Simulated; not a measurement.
# Br4Nd4S4Sm, a composed functional: a self-consistent calculation at fixed positions

Program: an electronic-structure code (development build), plane waves with its own PAW datasets. The cell is a crystal's, with a point defect. It was generated, and needn't be a real material.

## Input

Lengths are in Å, energies in eV and positions fractional. Keys for the starting density, mixing and convergence are left out.

```yaml
crystal:
  lattice:
    - [7.336543, 0.109657, -0.041981]
    - [-1.070216, 7.077222, -0.014591]
    - [-0.042646, -0.022052, 7.225544]
  atoms:
    - { symbol: Br, position: [0.120831, 0.264846, 0.110005] }
    - { symbol: Br, position: [0.893047, 0.211918, 0.639002] }
    - { symbol: Br, position: [0.932019, 0.755912, 0.863229] }
    - { symbol: Br, position: [0.075176, 0.774944, 0.37583] }
    - { symbol: Nd, position: [0.348696, 0.264604, 0.445569] }
    - { symbol: Nd, position: [0.674344, 0.301937, 0.993555] }
    - { symbol: Nd, position: [0.68576, 0.801267, 0.518934] }
    - { symbol: Nd, position: [0.331826, 0.736091, 0.988636] }
    - { symbol: S, position: [0.539568, 0.983563, 0.26198] }
    - { symbol: S, position: [0.47647, 0.495104, 0.739013] }
    - { symbol: S, position: [0.45659, 0.994841, 0.756546] }
    - { symbol: S, position: [0.566252, 0.52629, 0.25223] }
    - { symbol: Sm, position: [0.125561, 0.522373, 0.670746] }
kpoints:
  mp_grid: { grid: [3, 3, 3], shift: [0.0, 0.0, 0.0] }
magnetization:
  spin_polarized: false
scf:
  occupations: { method: gaussian, width: 0.0831 }
  lower_state_search: standard
hamiltonian:
  pseudopotentials: { kind: paw }
  xc: { exchange: r2scan, correlation: pbe }
basis:
  ecutwfc: 500
```

## Result

- Free energy: -52436.8632 eV per cell, -4033.6049 eV per atom (its zero depends on the PAW datasets)
- Energy extrapolated to zero smearing: -52436.7891 eV per cell
- Valence electrons: 124
- k-points at the start of the run: 14
- Spin: not polarised

Electrons near each atom are the smooth valence density's integral over a sphere (radii in Å: Br 1.40, Nd 1.40, S 1.32, Sm 1.40). The spheres may overlap, only waves up to 11 Å⁻¹ are summed, and the values aren't ionic charges.

| Atom | Electrons |
|---|---|
| Br 1 | 6.13 |
| Br 2 | 6.23 |
| Br 3 | 6.20 |
| Br 4 | 6.17 |
| Nd 5 | 11.56 |
| Nd 6 | 11.47 |
| Nd 7 | 11.52 |
| Nd 8 | 11.58 |
| S 9 | 5.45 |
| S 10 | 5.55 |
| S 11 | 5.43 |
| S 12 | 5.49 |
| Sm 13 | 13.98 |

Long-wave Fourier components of the smooth valence density, as its integral over the cell times exp(-iG·r), in electrons:

| h k l | d, Å | Re | Im |
|---|---|---|---|
| 1 0 0 | 7.270 | -13.5 | -7.96 |
| 0 0 1 | 7.225 | -6.16 | 12.1 |
| 0 1 0 | 7.092 | -13.8 | 3.55 |
| 1 -1 0 | 5.458 | -7.14 | 6.91 |
| 1 0 -1 | 5.157 | -4.84 | -8.41 |
| 1 0 1 | 5.093 | -2.47 | 10.3 |
| 0 1 -1 | 5.076 | 3.02 | 8.00 |
| 0 1 1 | 5.047 | -6.91 | -10.8 |
| 1 1 0 | 4.766 | -5.17 | 12.7 |
| 1 -1 -1 | 4.365 | -10.0 | 5.56 |
| 1 -1 1 | 4.345 | -26.9 | -17.6 |
| 1 1 -1 | 4.000 | 33.7 | -10.4 |
| 1 1 1 | 3.957 | 19.7 | -12.8 |
| 2 0 0 | 3.635 | 0.86 | -9.91 |

This state isn't known to be the ground state.
